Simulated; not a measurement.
# B2Np, a composed functional: a self-consistent calculation at fixed positions

Program: an electronic-structure code (development build), plane waves with its own PAW datasets. The cell is a known structure type with other elements put in, at an estimated volume. It was generated, and needn't be a real material.

## Input

Lengths are in Å, energies in eV and positions fractional. Keys for the starting density, mixing and convergence are left out.

```yaml
crystal:
  lattice:
    - [1.674144, 2.899698, 0.0]
    - [-1.674144, 2.899698, 0.0]
    - [0.0, 0.0, 3.703609]
  atoms:
    - { symbol: B, position: [0.3333, 0.3334, 0.5], spin: 0.0 }
    - { symbol: B, position: [0.6666, 0.6667, 0.5], spin: 0.0 }
    - { symbol: Np, position: [0.0, 0.0, 0.0], spin: 3.0 }
kpoints:
  mp_grid: { grid: [4, 4, 3], shift: [0, 0, 0] }
magnetization:
  spin_polarized: true
scf:
  occupations: { method: methfessel_paxton, width: 0.2602 }
hamiltonian:
  pseudopotentials: { kind: paw }
  xc:
    exchange: pbe
    correlation: pbe
    exx: { coeff: 0.236, omega: 0.337 }
basis:
  ecutwfc: 420
```

## Result

The hybrid ran on the mesh above. Its free energy and density were then corrected to a 6×6×5 mesh, by adding the change that a PBE run showed between the two meshes.

- Free energy: -14876.5009 eV per cell, -4958.8336 eV per atom (its zero depends on the PAW datasets)
- Valence electrons: 21
- Spin: collinear
- Total spin moment of the cell: about 3.0 μB

Electrons near each atom are the smooth valence density's integral over a sphere (radii in Å: B 1.15, Np 1.40). The spheres may overlap, only waves up to 11 Å⁻¹ are summed, and the values aren't ionic charges. The spin moments are the program's own, from other spheres that don't overlap.

| Atom | Electrons | Spin moment, μB |
|---|---|---|
| B 1 | 3.03 | -0.04 |
| B 2 | 3.03 | -0.04 |
| Np 3 | 12.21 | 2.77 |

Long-wave Fourier components of the smooth valence density, as the integral over the cell of the density times exp(-iG·r), in electrons:

| h k l | d, Å | Re | Im |
|---|---|---|---|
| 0 0 1 | 3.704 | 4.81 | 0.00 |
| 0 1 0 | 2.900 | 4.70 | 0.00 |
| 1 0 0 | 2.900 | 4.70 | 0.00 |
| 1 1 0 | 2.900 | 4.69 | 0.00 |
| 0 1 1 | 2.283 | 4.64 | 0.00 |
| 0 1 -1 | 2.283 | 4.64 | 0.00 |
| 1 0 1 | 2.283 | 4.64 | 0.00 |
| 1 0 -1 | 2.283 | 4.64 | 0.00 |
| 1 1 1 | 2.283 | 4.64 | 0.00 |
| 1 1 -1 | 2.283 | 4.64 | 0.00 |
| 0 0 2 | 1.852 | 2.68 | 0.00 |
| 1 -1 0 | 1.674 | 1.78 | 0.00 |
| 1 2 0 | 1.674 | 1.78 | 0.00 |
| 2 1 0 | 1.674 | 1.78 | 0.00 |

This state isn't known to be the ground state. The atoms' spin moments are those before the correction to the finer mesh. An open f shell has many self-consistent states, and a run often ends in a higher one.
